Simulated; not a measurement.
# CeN, PBEsol: a self-consistent calculation at fixed positions

Program: an electronic-structure code (development build), plane waves with its own PAW datasets. The cell is a known structure type with other elements put in, at an estimated volume. It was generated, and needn't be a real material.

## Input

Lengths are in Å, energies in eV and positions fractional. Keys for the starting density, mixing and convergence are left out.

```yaml
crystal:
  lattice:
    - [0.0, 2.573481, 2.573481]
    - [2.573481, 0.0, 2.573481]
    - [2.573481, 2.573481, 0.0]
  atoms:
    - { symbol: Ce, position: [0.0, 0.0, 0.0] }
    - { symbol: "N", position: [0.5, 0.5, 0.5] }
kpoints:
  mp_grid: { grid: [6, 6, 6], shift: [0.0, 0.0, 0.0] }
magnetization:
  spin_polarized: false
scf:
  occupations: { method: fermi_dirac, width: 0.0245 }
  lower_state_search: "off"
hamiltonian:
  pseudopotentials: { kind: paw }
  xc: pbesol
basis:
  ecutwfc: 420
```

## Result

- Free energy: -6866.3063 eV per cell, -3433.1531 eV per atom (its zero depends on the PAW datasets)
- Energy extrapolated to zero smearing: -6866.3036 eV per cell
- Valence electrons: 17
- k-points at the start of the run: 16
- Spin: not polarised

Electrons near each atom are the smooth valence density's integral over a sphere (radii in Å: Ce 1.40, N 1.02). The spheres may overlap, only waves up to 11 Å⁻¹ are summed, and the values aren't ionic charges.

| Atom | Electrons |
|---|---|
| Ce 1 | 9.37 |
| N 2 | 4.71 |

Long-wave Fourier components of the smooth valence density, as its integral over the cell times exp(-iG·r), in electrons:

| h k l | d, Å | Re | Im |
|---|---|---|---|
| 0 0 1 | 2.972 | 1.05 | 0.00 |
| 0 1 0 | 2.972 | 1.05 | 0.00 |
| 1 0 0 | 2.972 | 1.05 | 0.00 |
| 1 1 1 | 2.972 | 1.05 | 0.00 |
| 0 1 1 | 2.574 | 6.31 | 0.00 |
| 1 0 1 | 2.574 | 6.31 | 0.00 |
| 1 1 0 | 2.574 | 6.31 | 0.00 |
| 0 1 -1 | 1.820 | 2.47 | 0.00 |
| 1 0 -1 | 1.820 | 2.47 | 0.00 |
| 1 1 2 | 1.820 | 2.47 | 0.00 |
| 1 2 1 | 1.820 | 2.47 | 0.00 |
| 1 -1 0 | 1.820 | 2.47 | 0.00 |
| 2 1 1 | 1.820 | 2.47 | 0.00 |
| 0 1 2 | 1.552 | -1.10 | 0.00 |

This state isn't known to be the ground state.
